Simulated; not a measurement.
# Fe4F, PBE +U: a self-consistent calculation at fixed positions

Program: an electronic-structure code (development build), plane waves with its own PAW datasets. The cell is a known structure type with other elements put in, at an estimated volume. It was generated, and needn't be a real material.

## Input

Lengths are in Å, energies in eV and positions fractional. Keys for the starting density, mixing and convergence are left out.

```yaml
crystal:
  lattice:
    - [3.817026, 0.0, 0.0]
    - [0.0, 3.817026, 0.0]
    - [0.0, 0.0, 3.817026]
  atoms:
    - { symbol: Fe, position: [0.265, 0.265, 0.265], spin: 4.0 }
    - { symbol: Fe, position: [0.265, 0.735, 0.735], spin: 4.0 }
    - { symbol: Fe, position: [0.735, 0.735, 0.265], spin: 4.0 }
    - { symbol: Fe, position: [0.735, 0.265, 0.735], spin: 4.0 }
    - { symbol: F, position: [0.0, 0.0, 0.0] }
kpoints:
  mp_grid: { grid: [5, 5, 5], shift: [0.5, 0.5, 0.5] }
magnetization:
  spin_polarized: true
scf:
  occupations: { method: cold, width: 0.1248 }
hamiltonian:
  pseudopotentials: { kind: paw }
  xc: pbe
  hubbard:
    projectors: all-electron-ortho-atomic
    sites: [{ species: Fe, l: d, u_eff: 1.48 }]
basis:
  ecutwfc: 420
```

## Result

- Free energy: -18721.5377 eV per cell, -3744.3075 eV per atom (its zero depends on the PAW datasets)
- Energy extrapolated to zero smearing: -18721.5388 eV per cell
- Valence electrons: 71
- k-points at the start of the run: 10
- Spin: collinear
- Total spin moment of the cell: about 11.2 μB

Electrons near each atom are the smooth valence density's integral over a sphere (radii in Å: Fe 1.40, F 0.96). The spheres may overlap, only waves up to 11 Å⁻¹ are summed, and the values aren't ionic charges. The spin moments are the program's own, from other spheres that don't overlap.

| Atom | Electrons | Spin moment, μB |
|---|---|---|
| Fe 1 | 16.25 | 2.54 |
| Fe 2 | 16.25 | 2.54 |
| Fe 3 | 16.25 | 2.54 |
| Fe 4 | 16.25 | 2.54 |
| F 5 | 7.11 | 0.11 |

Long-wave Fourier components of the smooth valence density, as its integral over the cell times exp(-iG·r), in electrons:

| h k l | d, Å | Re | Im |
|---|---|---|---|
| 0 0 1 | 3.817 | 0.84 | 0.00 |
| 0 1 0 | 3.817 | 0.84 | 0.00 |
| 1 0 0 | 3.817 | 0.84 | 0.00 |
| 0 1 1 | 2.699 | 5.32 | 0.00 |
| 0 1 -1 | 2.699 | 5.32 | 0.00 |
| 1 0 1 | 2.699 | 5.32 | 0.00 |
| 1 0 -1 | 2.699 | 5.32 | 0.00 |
| 1 1 0 | 2.699 | 5.32 | 0.00 |
| 1 -1 0 | 2.699 | 5.32 | 0.00 |
| 1 1 1 | 2.204 | 4.31 | 36.2 |
| 1 1 -1 | 2.204 | 4.31 | -36.2 |
| 1 -1 1 | 2.204 | 4.31 | -36.2 |
| 1 -1 -1 | 2.204 | 4.31 | 36.2 |
| 0 0 2 | 1.909 | -27.6 | 0.00 |

This state isn't known to be the ground state.
